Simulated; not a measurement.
# C3H4, a composed functional: a self-consistent calculation at fixed positions

Program: an electronic-structure code (development build), plane waves with its own PAW datasets. The system is an isolated atom, molecule or cluster in a periodic box.

## Input

Lengths are in Å, energies in eV and positions fractional. Keys for the starting density, mixing and convergence are left out.

```yaml
crystal:
  lattice:
    - [12.076374, 0.0, 0.0]
    - [0.0, 12.300031, 0.0]
    - [0.0, 0.0, 11.93854]
  atoms:
    - { symbol: C, position: [0.446737865, 0.499040094, 0.401107995], spin: 1.0 }
    - { symbol: C, position: [0.517301142, 0.472102509, 0.482000773] }
    - { symbol: C, position: [0.53915751, 0.549250568, 0.578429921], spin: 1.0 }
    - { symbol: H, position: [0.402727168, 0.575775352, 0.405931823] }
    - { symbol: H, position: [0.557344351, 0.394450956, 0.480443432] }
    - { symbol: H, position: [0.461207597, 0.588004327, 0.598892005] }
    - { symbol: H, position: [0.597272832, 0.605549044, 0.556199514] }
kpoints:
  mp_grid: { grid: [1, 1, 1], shift: [0.0, 0.0, 0.0] }
magnetization:
  spin_polarized: true
scf:
  occupations: { method: fermi_dirac, width: 0.0281 }
hamiltonian:
  pseudopotentials: { kind: paw }
  xc:
    exchange: { pbe: { weight: 1.0, kappa: 1.033, mu: 0.1901 } }
    correlation: lyp
basis:
  ecutwfc: 420
```

## Result

- Free energy: -808.7709 eV per cell, -115.5387 eV per atom (its zero depends on the PAW datasets)
- Energy extrapolated to zero smearing: -808.7709 eV per cell
- Valence electrons: 16
- k-points at the start of the run: 1
- Spin: collinear
- Total spin moment of the cell: about 0.0 μB

Electrons near each atom are the smooth valence density's integral over a sphere (radii in Å: C 1.06, H 0.66). The spheres may overlap, only waves up to 11 Å⁻¹ are summed, and the values aren't ionic charges. The spin moments are the program's own, from other spheres that don't overlap.

| Atom | Electrons | Spin moment, μB |
|---|---|---|
| C 1 | 4.15 | -0.13 |
| C 2 | 4.61 | 0.00 |
| C 3 | 4.28 | 0.11 |
| H 4 | 0.86 | -0.02 |
| H 5 | 0.90 | 0.00 |
| H 6 | 0.88 | 0.00 |
| H 7 | 0.96 | 0.00 |

Long-wave Fourier components of the smooth valence density, as its integral over the cell times exp(-iG·r), in electrons:

| h k l | d, Å | Re | Im |
|---|---|---|---|
| 0 1 0 | 12.300 | -14.6 | 1.37 |
| 1 0 0 | 12.076 | -14.7 | 0.19 |
| 0 0 1 | 11.938 | -13.8 | -0.66 |
| 1 1 0 | 8.617 | 13.4 | -1.22 |
| 1 -1 0 | 8.617 | 13.4 | 1.10 |
| 0 1 1 | 8.567 | 11.6 | -0.23 |
| 0 1 -1 | 8.567 | 13.5 | -1.79 |
| 1 0 1 | 8.490 | 11.3 | 0.15 |
| 1 0 -1 | 8.490 | 14.1 | -0.93 |
| 1 1 1 | 6.987 | -9.38 | 0.12 |
| 1 1 -1 | 6.987 | -13.7 | 2.06 |
| 1 -1 1 | 6.987 | -11.2 | -0.93 |
| 1 -1 -1 | 6.987 | -12.0 | -0.26 |
| 0 2 0 | 6.150 | 11.1 | -2.21 |

This state isn't known to be the ground state.
